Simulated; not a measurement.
# Sn4P3, a composed functional: a self-consistent calculation at fixed positions

Program: an electronic-structure code (development build), plane waves with its own PAW datasets. The cell is a crystal's, with a point defect. It was generated, and needn't be a real material.

## Input

Lengths are in Å, energies in eV and positions fractional. Keys for the starting density, mixing and convergence are left out.

```yaml
crystal:
  lattice:
    - [1.836114, 5.730708, 2.923672]
    - [5.635226, -1.908291, 2.838405]
    - [1.873328, 1.863456, -2.857416]
  atoms:
    - { symbol: Sn, position: [0.996568, 0.989536, 0.014256] }
    - { symbol: Sn, position: [0.996583, 0.495329, 0.483644] }
    - { symbol: Sn, position: [0.522038, 0.237048, 0.73602] }
    - { symbol: Sn, position: [0.50026, 0.75342, 0.25469] }
    - { symbol: P, position: [0.202499, 0.097594, 0.489565] }
    - { symbol: P, position: [0.707528, 0.361855, 0.213954] }
    - { symbol: P, position: [0.714137, 0.856309, 0.691757] }
kpoints:
  mp_grid: { grid: [3, 3, 5], shift: [0.5, 0.0, 0.5] }
magnetization:
  spin_polarized: false
scf:
  occupations: { method: fermi_dirac }
  lower_state_search: "off"
hamiltonian:
  pseudopotentials: { kind: paw }
  xc: { exchange: r2scan, correlation: pbesol }
total_charge: 2
basis:
  ecutwfc: 500
```

## Result

- Free energy: -26493.5201 eV per cell, -3784.7886 eV per atom (its zero depends on the PAW datasets)
- Energy extrapolated to zero smearing: -26493.4729 eV per cell
- Valence electrons: 69
- k-points at the start of the run: 23
- Spin: not polarised

Electrons near each atom are the smooth valence density's integral over a sphere (radii in Å: Sn 1.40, P 1.39). The spheres may overlap, only waves up to 11 Å⁻¹ are summed, and the values aren't ionic charges.

| Atom | Electrons |
|---|---|
| Sn 1 | 12.10 |
| Sn 2 | 11.93 |
| Sn 3 | 12.14 |
| Sn 4 | 12.07 |
| P 5 | 4.46 |
| P 6 | 4.57 |
| P 7 | 4.55 |

Long-wave Fourier components of the smooth valence density, as its integral over the cell times exp(-iG·r), in electrons:

| h k l | d, Å | Re | Im |
|---|---|---|---|
| 0 1 0 | 6.467 | 4.44 | -1.74 |
| 1 0 0 | 6.406 | -0.67 | 6.13 |
| 1 1 0 | 5.054 | -0.73 | -2.89 |
| 1 -1 0 | 4.173 | 0.16 | -2.07 |
| 0 0 1 | 3.781 | -4.13 | -2.20 |
| 1 0 1 | 3.649 | -0.90 | 0.34 |
| 0 1 -1 | 3.393 | 0.65 | -1.70 |
| 0 2 0 | 3.233 | -0.13 | 2.74 |
| 1 1 1 | 3.213 | -0.22 | -0.65 |
| 2 0 0 | 3.203 | 28.5 | -4.78 |
| 0 1 1 | 3.149 | 28.2 | 4.44 |
| 1 -1 1 | 3.144 | 28.1 | 0.92 |
| 1 2 0 | 3.135 | 28.4 | -1.15 |
| 2 1 0 | 3.114 | -3.37 | 0.55 |

This state isn't known to be the ground state.
